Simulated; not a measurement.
# Na2As4In2K4, PBE: a self-consistent calculation at fixed positions

Program: an electronic-structure code (development build), plane waves with its own PAW datasets. The cell matches entry 8104488 of the Crystallography Open Database, at 1.044 times its volume per atom.

## Input

Lengths are in Å, energies in eV and positions fractional. Keys for the starting density, mixing and convergence are left out.

```yaml
crystal:
  lattice:
    - [0.0, 0.0, 6.881761]
    - [6.869586, 0.0, 0.0]
    - [3.434793, 7.755411, -3.44088]
  atoms:
    - { symbol: Na, position: [0.25, 0.0, 0.0] }
    - { symbol: Na, position: [0.75, 0.0, 0.0] }
    - { symbol: As, position: [0.60102, 0.61508, 0.20204] }
    - { symbol: As, position: [0.39898, 0.38492, 0.79796] }
    - { symbol: As, position: [0.89898, 0.81712, 0.79796] }
    - { symbol: As, position: [0.10102, 0.18288, 0.20204] }
    - { symbol: In, position: [0.75, 0.5, 0.0] }
    - { symbol: In, position: [0.25, 0.5, 0.0] }
    - { symbol: K, position: [0.8239, 0.41513, 0.6478] }
    - { symbol: K, position: [0.1761, 0.58487, 0.3522] }
    - { symbol: K, position: [0.6761, 0.06293, 0.3522] }
    - { symbol: K, position: [0.3239, 0.93707, 0.6478] }
kpoints:
  mp_grid: { grid: [3, 3, 3], shift: [0.0, 0.0, 0.5] }
magnetization:
  spin_polarized: false
scf:
  occupations: { method: cold, width: 0.0649 }
  lower_state_search: "off"
hamiltonian:
  pseudopotentials: { kind: paw }
  xc: pbe
basis:
  ecutwfc: 420
```

## Result

- Free energy: -39750.1904 eV per cell, -3312.5159 eV per atom (its zero depends on the PAW datasets)
- Energy extrapolated to zero smearing: -39750.1904 eV per cell
- Valence electrons: 140
- k-points at the start of the run: 8
- Spin: not polarised

Electrons near each atom are the smooth valence density's integral over a sphere (radii in Å: Na 1.40, As 1.40, In 1.40, K 1.40). The spheres may overlap, only waves up to 11 Å⁻¹ are summed, and the values aren't ionic charges.

| Atom | Electrons |
|---|---|
| Na 1 | 8.31 |
| Na 2 | 8.31 |
| As 3 | 13.98 |
| As 4 | 13.98 |
| As 5 | 13.98 |
| As 6 | 13.98 |
| In 7 | 11.44 |
| In 8 | 11.44 |
| K 9 | 7.83 |
| K 10 | 7.83 |
| K 11 | 7.83 |
| K 12 | 7.83 |

Long-wave Fourier components of the smooth valence density, as its integral over the cell times exp(-iG·r), in electrons:

| h k l | d, Å | Re | Im |
|---|---|---|---|
| 0 0 1 | 7.755 | 38.1 | 0.00 |
| 0 1 0 | 6.281 | -14.5 | 0.00 |
| 0 1 1 | 6.281 | -14.5 | 0.00 |
| 0 1 2 | 4.131 | -2.09 | 0.00 |
| 0 1 -1 | 4.131 | -2.09 | 0.00 |
| 1 1 1 | 4.119 | -24.9 | 0.00 |
| 1 1 -1 | 4.119 | 24.9 | 0.00 |
| 1 -1 0 | 4.119 | 24.9 | 0.00 |
| 1 -1 -2 | 4.119 | -24.9 | 0.00 |
| 0 0 2 | 3.878 | -12.9 | 0.00 |
| 2 0 -1 | 3.441 | 35.9 | 0.00 |
| 0 2 1 | 3.435 | -31.4 | 0.00 |
| 2 0 0 | 3.145 | -29.6 | 0.00 |
| 2 0 -2 | 3.145 | -29.6 | 0.00 |

This state isn't known to be the ground state.
